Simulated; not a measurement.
# Th2O8Si2, PBE: a self-consistent calculation at fixed positions

Program: an electronic-structure code (development build), plane waves with its own PAW datasets. The cell matches entry 1532284 of the Crystallography Open Database, at 0.976 times its volume per atom.

## Input

Lengths are in Å, energies in eV and positions fractional. Keys for the starting density, mixing and convergence are left out.

```yaml
crystal:
  lattice:
    - [-3.472081, 3.472081, 3.134793]
    - [3.472081, -3.472081, 3.134793]
    - [3.472081, 3.472081, -3.134793]
  atoms:
    - { symbol: Th, position: [0.0, 0.0, 0.0] }
    - { symbol: Th, position: [0.75, 0.25, 0.5] }
    - { symbol: O, position: [0.513, 0.347, 0.166] }
    - { symbol: O, position: [0.097, 0.431, 0.334] }
    - { symbol: O, position: [0.181, 0.347, 0.834] }
    - { symbol: O, position: [0.097, 0.763, 0.666] }
    - { symbol: O, position: [0.237, 0.903, 0.334] }
    - { symbol: O, position: [0.653, 0.487, 0.834] }
    - { symbol: O, position: [0.569, 0.903, 0.666] }
    - { symbol: O, position: [0.653, 0.819, 0.166] }
    - { symbol: Si, position: [0.5, 0.5, 0.0] }
    - { symbol: Si, position: [0.25, 0.75, 0.5] }
kpoints:
  mp_grid: { grid: [4, 4, 4], shift: [0.5, 0.5, 0.5] }
magnetization:
  spin_polarized: false
scf:
  occupations: { method: gaussian, width: 0.0734 }
  lower_state_search: "off"
hamiltonian:
  pseudopotentials: { kind: paw }
  xc: pbe
basis:
  ecutwfc: 420
```

## Result

- Free energy: -32294.5169 eV per cell, -2691.2097 eV per atom (its zero depends on the PAW datasets)
- Energy extrapolated to zero smearing: -32294.5169 eV per cell
- Valence electrons: 80
- k-points at the start of the run: 11
- Spin: not polarised

Electrons near each atom are the smooth valence density's integral over a sphere (radii in Å: Th 1.40, O 0.95, Si 1.40). The spheres may overlap, only waves up to 11 Å⁻¹ are summed, and the values aren't ionic charges.

| Atom | Electrons |
|---|---|
| Th 1 | 8.56 |
| Th 2 | 8.56 |
| O 3 | 5.98 |
| O 4 | 5.98 |
| O 5 | 5.98 |
| O 6 | 5.98 |
| O 7 | 5.98 |
| O 8 | 5.98 |
| O 9 | 5.98 |
| O 10 | 5.98 |
| Si 11 | 9.98 |
| Si 12 | 9.98 |

Long-wave Fourier components of the smooth valence density, as its integral over the cell times exp(-iG·r), in electrons:

| h k l | d, Å | Re | Im |
|---|---|---|---|
| 0 1 0 | 4.654 | -0.05 | 0.05 |
| 0 1 -1 | 4.654 | -0.05 | -0.05 |
| 1 0 0 | 4.654 | -0.05 | -0.05 |
| 1 0 -1 | 4.654 | -0.05 | 0.05 |
| 1 -1 1 | 3.472 | 22.7 | 0.00 |
| 1 -1 -1 | 3.472 | 22.7 | 0.00 |
| 1 -2 0 | 2.783 | -4.60 | 4.60 |
| 2 -1 -1 | 2.783 | -4.60 | -4.60 |
| 0 1 1 | 2.783 | -4.60 | -4.60 |
| 0 1 -2 | 2.783 | -4.60 | 4.60 |
| 1 0 1 | 2.783 | -4.60 | 4.60 |
| 1 0 -2 | 2.783 | -4.60 | -4.60 |
| 1 -2 1 | 2.783 | -4.60 | -4.60 |
| 2 -1 0 | 2.783 | -4.60 | 4.60 |

This state isn't known to be the ground state.
